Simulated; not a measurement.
# Hg2H, r2SCAN: a self-consistent calculation at fixed positions

Program: an electronic-structure code (development build), plane waves with its own PAW datasets. The cell is a known structure type with other elements put in, at an estimated volume. It was generated, and needn't be a real material.

## Input

Lengths are in Å, energies in eV and positions fractional. Keys for the starting density, mixing and convergence are left out.

```yaml
crystal:
  lattice:
    - [2.234105, 3.869583, 0.0]
    - [-2.234105, 3.869583, 0.0]
    - [0.0, 0.0, 3.225215]
  atoms:
    - { symbol: Hg, position: [0.3333, 0.3334, 0.46] }
    - { symbol: Hg, position: [0.6667, 0.6666, 0.54] }
    - { symbol: H, position: [0.0, 0.0, 0.0] }
kpoints:
  mp_grid: { grid: [5, 5, 6], shift: [0.0, 0.0, 0.0] }
magnetization:
  spin_polarized: false
scf:
  occupations: { method: fermi_dirac }
  lower_state_search: "off"
hamiltonian:
  pseudopotentials: { kind: paw }
  xc: r2scan
basis:
  ecutwfc: 500
```

## Result

- Free energy: -27669.1214 eV per cell, -9223.0405 eV per atom (its zero depends on the PAW datasets)
- Energy extrapolated to zero smearing: -27669.1126 eV per cell
- Valence electrons: 41
- k-points at the start of the run: 48
- Spin: not polarised

Electrons near each atom are the smooth valence density's integral over a sphere (radii in Å: Hg 1.40, H 0.66). The spheres may overlap, only waves up to 11 Å⁻¹ are summed, and the values aren't ionic charges.

| Atom | Electrons |
|---|---|
| Hg 1 | 18.72 |
| Hg 2 | 18.72 |
| H 3 | 0.51 |

Long-wave Fourier components of the smooth valence density, as its integral over the cell times exp(-iG·r), in electrons:

| h k l | d, Å | Re | Im |
|---|---|---|---|
| 0 1 0 | 3.870 | -14.0 | 0.00 |
| 1 1 0 | 3.870 | -14.0 | 0.00 |
| 1 0 0 | 3.870 | -14.0 | 0.00 |
| 0 0 1 | 3.225 | -24.9 | 0.00 |
| 0 1 1 | 2.478 | 6.18 | 0.00 |
| 0 1 -1 | 2.478 | 15.1 | 0.00 |
| 1 0 1 | 2.478 | 6.17 | 0.00 |
| 1 0 -1 | 2.478 | 15.1 | 0.00 |
| 1 1 1 | 2.478 | 15.1 | 0.00 |
| 1 1 -1 | 2.478 | 6.17 | 0.00 |
| 1 2 0 | 2.234 | 18.8 | 0.00 |
| 1 -1 0 | 2.234 | 18.8 | 0.00 |
| 2 1 0 | 2.234 | 18.8 | 0.00 |
| 0 2 0 | 1.935 | -6.97 | 0.00 |

This state isn't known to be the ground state.
